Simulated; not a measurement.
# P4Mg2B2, PBE: a self-consistent calculation at fixed positions

Program: an electronic-structure code (development build), plane waves with its own PAW datasets. The cell is a known structure type with other elements put in, then strained and with its atoms displaced. It was generated, and needn't be a real material.

## Input

Lengths are in Å, energies in eV and positions fractional. Keys for the starting density, mixing and convergence are left out.

```yaml
crystal:
  lattice:
    - [-0.102632, 5.347252, -0.061012]
    - [5.457846, -0.102632, -0.002829]
    - [2.680103, 2.676139, -4.907052]
  atoms:
    - { symbol: P, position: [0.357194, 0.365991, 0.760178] }
    - { symbol: P, position: [0.57315, 0.12817, 0.282117] }
    - { symbol: P, position: [0.875272, 0.845128, 0.740812] }
    - { symbol: P, position: [0.142529, 0.646299, 0.253717] }
    - { symbol: Mg, position: [0.498457, 0.498445, 0.002836] }
    - { symbol: Mg, position: [0.285795, 0.76636, 0.488986] }
    - { symbol: B, position: [0.992781, 0.00177, 0.996952] }
    - { symbol: B, position: [0.732631, 0.247845, 0.493595] }
kpoints:
  mp_grid: { grid: [4, 4, 4], shift: [0.0, 0.0, 0.0] }
magnetization:
  spin_polarized: false
scf:
  occupations: { method: fermi_dirac }
  lower_state_search: "off"
hamiltonian:
  pseudopotentials: { kind: paw }
  xc: pbe
basis:
  ecutwfc: 420
```

## Result

- Free energy: -7174.8700 eV per cell, -896.8588 eV per atom (its zero depends on the PAW datasets)
- Energy extrapolated to zero smearing: -7174.8008 eV per cell
- Valence electrons: 46
- k-points at the start of the run: 36
- Spin: not polarised

Electrons near each atom are the smooth valence density's integral over a sphere (radii in Å: P 1.39, Mg 1.40, B 1.15). The spheres may overlap, only waves up to 11 Å⁻¹ are summed, and the values aren't ionic charges.

| Atom | Electrons |
|---|---|
| P 1 | 4.56 |
| P 2 | 4.76 |
| P 3 | 4.48 |
| P 4 | 4.44 |
| Mg 5 | 9.87 |
| Mg 6 | 10.15 |
| B 7 | 2.27 |
| B 8 | 2.31 |

Long-wave Fourier components of the smooth valence density, as its integral over the cell times exp(-iG·r), in electrons:

| h k l | d, Å | Re | Im |
|---|---|---|---|
| 0 0 1 | 4.874 | -0.73 | -0.74 |
| 0 1 1 | 4.764 | -7.39 | -6.74 |
| 0 1 0 | 4.757 | -5.46 | 6.68 |
| 1 0 1 | 4.731 | -5.33 | 7.06 |
| 1 0 0 | 4.642 | -9.02 | -7.43 |
| 1 -1 0 | 3.892 | 0.14 | -0.48 |
| 1 1 1 | 3.747 | 0.28 | 0.52 |
| 1 -1 1 | 3.064 | 17.0 | 7.23 |
| 1 -1 -1 | 3.019 | 17.6 | -8.07 |
| 1 1 2 | 2.995 | 16.5 | -8.08 |
| 1 1 0 | 2.946 | 15.4 | 4.71 |
| 1 0 2 | 2.804 | -6.40 | -5.67 |
| 0 1 2 | 2.794 | -5.24 | 6.00 |
| 0 1 -1 | 2.790 | -7.35 | -5.58 |

This state isn't known to be the ground state.
